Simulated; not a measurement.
# CuSe2Rb2O2, a composed functional: a self-consistent calculation at fixed positions

Program: an electronic-structure code (development build), plane waves with its own PAW datasets. The cell is a known structure type with other elements put in, at an estimated volume. It was generated, and needn't be a real material.

## Input

Lengths are in Å, energies in eV and positions fractional. Keys for the starting density, mixing and convergence are left out.

```yaml
crystal:
  lattice:
    - [0.0, 4.167955, 0.0]
    - [4.167955, 0.0, 0.0]
    - [2.083978, 2.083978, -8.098904]
  atoms:
    - { symbol: Cu, position: [0.5, 0.5, 0.0] }
    - { symbol: Se, position: [0.31738, 0.31738, 0.36524] }
    - { symbol: Se, position: [0.68262, 0.68262, 0.63476] }
    - { symbol: Rb, position: [0.10434, 0.10434, 0.79132] }
    - { symbol: Rb, position: [0.89566, 0.89566, 0.20868] }
    - { symbol: O, position: [0.5, 0.0, 0.0] }
    - { symbol: O, position: [0.0, 0.5, 0.0] }
kpoints:
  mp_grid: { grid: [5, 5, 3], shift: [0.5, 0.5, 0.5] }
magnetization:
  spin_polarized: false
scf:
  occupations: { method: cold, width: 0.2855 }
  lower_state_search: "off"
hamiltonian:
  pseudopotentials: { kind: paw }
  xc: { exchange: r2scan, correlation: pbesol }
total_charge: -2
basis:
  ecutwfc: 500
```

## Result

- Free energy: -25296.7160 eV per cell, -3613.8166 eV per atom (its zero depends on the PAW datasets)
- Energy extrapolated to zero smearing: -25296.7372 eV per cell
- Valence electrons: 83
- k-points at the start of the run: 24
- Spin: not polarised

Electrons near each atom are the smooth valence density's integral over a sphere (radii in Å: Cu 1.40, Se 1.40, Rb 1.40, O 0.95). The spheres may overlap, only waves up to 11 Å⁻¹ are summed, and the values aren't ionic charges.

| Atom | Electrons |
|---|---|
| Cu 1 | 18.55 |
| Se 2 | 15.05 |
| Se 3 | 15.05 |
| Rb 4 | 7.65 |
| Rb 5 | 7.65 |
| O 6 | 5.66 |
| O 7 | 5.66 |

Long-wave Fourier components of the smooth valence density, as its integral over the cell times exp(-iG·r), in electrons:

| h k l | d, Å | Re | Im |
|---|---|---|---|
| 0 0 1 | 8.099 | 13.9 | 0.00 |
| 0 0 2 | 4.050 | 13.6 | 0.00 |
| 0 1 0 | 4.037 | -17.6 | 0.00 |
| 0 1 1 | 4.037 | -17.6 | 0.00 |
| 1 0 0 | 4.037 | -17.6 | 0.00 |
| 1 0 1 | 4.037 | -17.6 | 0.00 |
| 0 1 -1 | 3.299 | 3.55 | 0.00 |
| 1 0 -1 | 3.299 | 3.55 | 0.00 |
| 0 1 2 | 3.299 | 3.55 | 0.00 |
| 1 0 2 | 3.299 | 3.55 | 0.00 |
| 1 1 1 | 2.947 | 35.0 | 0.00 |
| 1 -1 0 | 2.947 | 35.0 | 0.00 |
| 1 -1 1 | 2.769 | -6.39 | 0.00 |
| 1 -1 -1 | 2.769 | -6.39 | 0.00 |

This state isn't known to be the ground state.
